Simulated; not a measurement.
# Ag4Na, PBE: a self-consistent calculation at fixed positions

Program: an electronic-structure code (development build), plane waves with its own PAW datasets. The cell is a crystal's, with a point defect. It was generated, and needn't be a real material.

## Input

Lengths are in Å, energies in eV and positions fractional. Keys for the starting density, mixing and convergence are left out.

```yaml
crystal:
  lattice:
    - [-0.064875, 4.19916, 4.114994]
    - [4.050497, 0.020832, 4.029287]
    - [4.035625, 4.09858, 0.035705]
  atoms:
    - { symbol: Ag, position: [0.618328, 0.62197, 0.642913] }
    - { symbol: Ag, position: [0.127494, 0.634564, 0.605049] }
    - { symbol: Ag, position: [0.637435, 0.616072, 0.148396] }
    - { symbol: Ag, position: [0.61784, 0.122132, 0.637745] }
    - { symbol: Na, position: [0.998022, 0.994447, 0.009863] }
kpoints:
  mp_grid: { grid: [4, 4, 4], shift: [0.0, 0.5, 0.5] }
magnetization:
  spin_polarized: false
scf:
  occupations: { method: fermi_dirac, width: 0.0176 }
  lower_state_search: "off"
hamiltonian:
  pseudopotentials: { kind: paw }
  xc: pbe
basis:
  ecutwfc: 420
```

## Result

- Free energy: -31847.8597 eV per cell, -6369.5719 eV per atom (its zero depends on the PAW datasets)
- Energy extrapolated to zero smearing: -31847.8592 eV per cell
- Valence electrons: 85
- k-points at the start of the run: 32
- Spin: not polarised

Electrons near each atom are the smooth valence density's integral over a sphere (radii in Å: Ag 1.40, Na 1.40). The spheres may overlap, only waves up to 11 Å⁻¹ are summed, and the values aren't ionic charges.

| Atom | Electrons |
|---|---|
| Ag 1 | 17.98 |
| Ag 2 | 17.96 |
| Ag 3 | 17.99 |
| Ag 4 | 17.98 |
| Na 5 | 8.20 |

Long-wave Fourier components of the smooth valence density, as its integral over the cell times exp(-iG·r), in electrons:

| h k l | d, Å | Re | Im |
|---|---|---|---|
| 1 0 0 | 4.818 | -15.2 | 22.4 |
| 1 1 1 | 4.717 | -15.7 | -21.5 |
| 0 1 0 | 4.685 | -14.8 | 22.7 |
| 0 0 1 | 4.664 | -15.6 | 20.9 |
| 1 0 1 | 4.136 | 7.46 | -0.79 |
| 0 1 1 | 4.075 | 9.19 | -0.20 |
| 1 1 0 | 4.053 | 8.06 | 0.31 |
| 2 1 1 | 2.938 | 6.27 | -3.00 |
| 1 -1 0 | 2.931 | 6.54 | -2.40 |
| 1 0 -1 | 2.891 | 6.49 | 4.76 |
| 1 1 2 | 2.876 | 7.09 | 6.23 |
| 1 2 1 | 2.857 | 6.50 | -0.98 |
| 0 1 -1 | 2.853 | 6.54 | -3.66 |
| 2 0 1 | 2.523 | 19.0 | 18.4 |

This state isn't known to be the ground state.
